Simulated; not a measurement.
# Pd2Al4H2S, a composed functional: a self-consistent calculation at fixed positions

Program: an electronic-structure code (development build), plane waves with its own PAW datasets. The cell is a stack of two films. It was generated, and needn't be a real material.

## Input

Lengths are in Å, energies in eV and positions fractional. Keys for the starting density, mixing and convergence are left out.

```yaml
crystal:
  lattice:
    - [4.025533, -0.039339, -0.037169]
    - [1.978698, 3.501752, -0.014235]
    - [-0.100143, 0.013531, 11.173882]
  atoms:
    - { symbol: Pd, position: [0.5487, 0.80774, 0.156475] }
    - { symbol: Pd, position: [0.906414, 0.105504, 0.462324] }
    - { symbol: Al, position: [0.914585, 0.126144, 0.239741] }
    - { symbol: Al, position: [0.242216, 0.472841, 0.536889] }
    - { symbol: Al, position: [0.220471, 0.474488, 0.076945] }
    - { symbol: Al, position: [0.538632, 0.80442, 0.391027] }
    - { symbol: H, position: [0.700253, 0.691951, 0.761809] }
    - { symbol: H, position: [0.350863, 0.376998, 0.910643] }
    - { symbol: S, position: [0.351831, 0.396938, 0.695434] }
kpoints:
  mp_grid: { grid: [5, 5, 2], shift: [0.0, 0.5, 0.5] }
magnetization:
  spin_polarized: false
scf:
  occupations: { method: fermi_dirac }
  lower_state_search: "off"
hamiltonian:
  pseudopotentials: { kind: paw }
  xc:
    exchange: { pbe: { weight: 1.0, kappa: 0.758, mu: 0.1822 } }
    correlation: lda
basis:
  ecutwfc: 420
```

## Result

- Free energy: -17112.3075 eV per cell, -1901.3675 eV per atom (its zero depends on the PAW datasets)
- Energy extrapolated to zero smearing: -17112.2502 eV per cell
- Valence electrons: 56
- k-points at the start of the run: 25
- Spin: not polarised

Electrons near each atom are the smooth valence density's integral over a sphere (radii in Å: Pd 1.40, Al 1.40, H 0.66, S 1.32). The spheres may overlap, only waves up to 11 Å⁻¹ are summed, and the values aren't ionic charges.

| Atom | Electrons |
|---|---|
| Pd 1 | 17.68 |
| Pd 2 | 17.77 |
| Al 3 | 2.34 |
| Al 4 | 3.19 |
| Al 5 | 2.14 |
| Al 6 | 2.42 |
| H 7 | 0.43 |
| H 8 | 0.57 |
| S 9 | 5.41 |

Long-wave Fourier components of the smooth valence density, as its integral over the cell times exp(-iG·r), in electrons:

| h k l | d, Å | Re | Im |
|---|---|---|---|
| 0 0 1 | 11.172 | -10.4 | -16.6 |
| 0 0 2 | 5.586 | 4.98 | -10.1 |
| 0 0 3 | 3.724 | -21.0 | -13.2 |
| 1 0 0 | 3.524 | -4.19 | 7.34 |
| 0 1 0 | 3.521 | 10.7 | 2.15 |
| 1 1 0 | 3.465 | 4.16 | -6.80 |
| 1 0 -1 | 3.377 | -23.3 | -9.47 |
| 0 1 1 | 3.360 | 2.45 | 4.24 |
| 0 1 -1 | 3.356 | -16.2 | 23.2 |
| 1 0 1 | 3.344 | -8.72 | 0.85 |
| 1 1 -1 | 3.323 | -4.54 | -7.25 |
| 1 1 1 | 3.296 | -27.9 | -2.08 |
| 1 0 -2 | 3.003 | 15.0 | -10.5 |
| 0 1 2 | 2.982 | 19.1 | -7.73 |

This state isn't known to be the ground state.
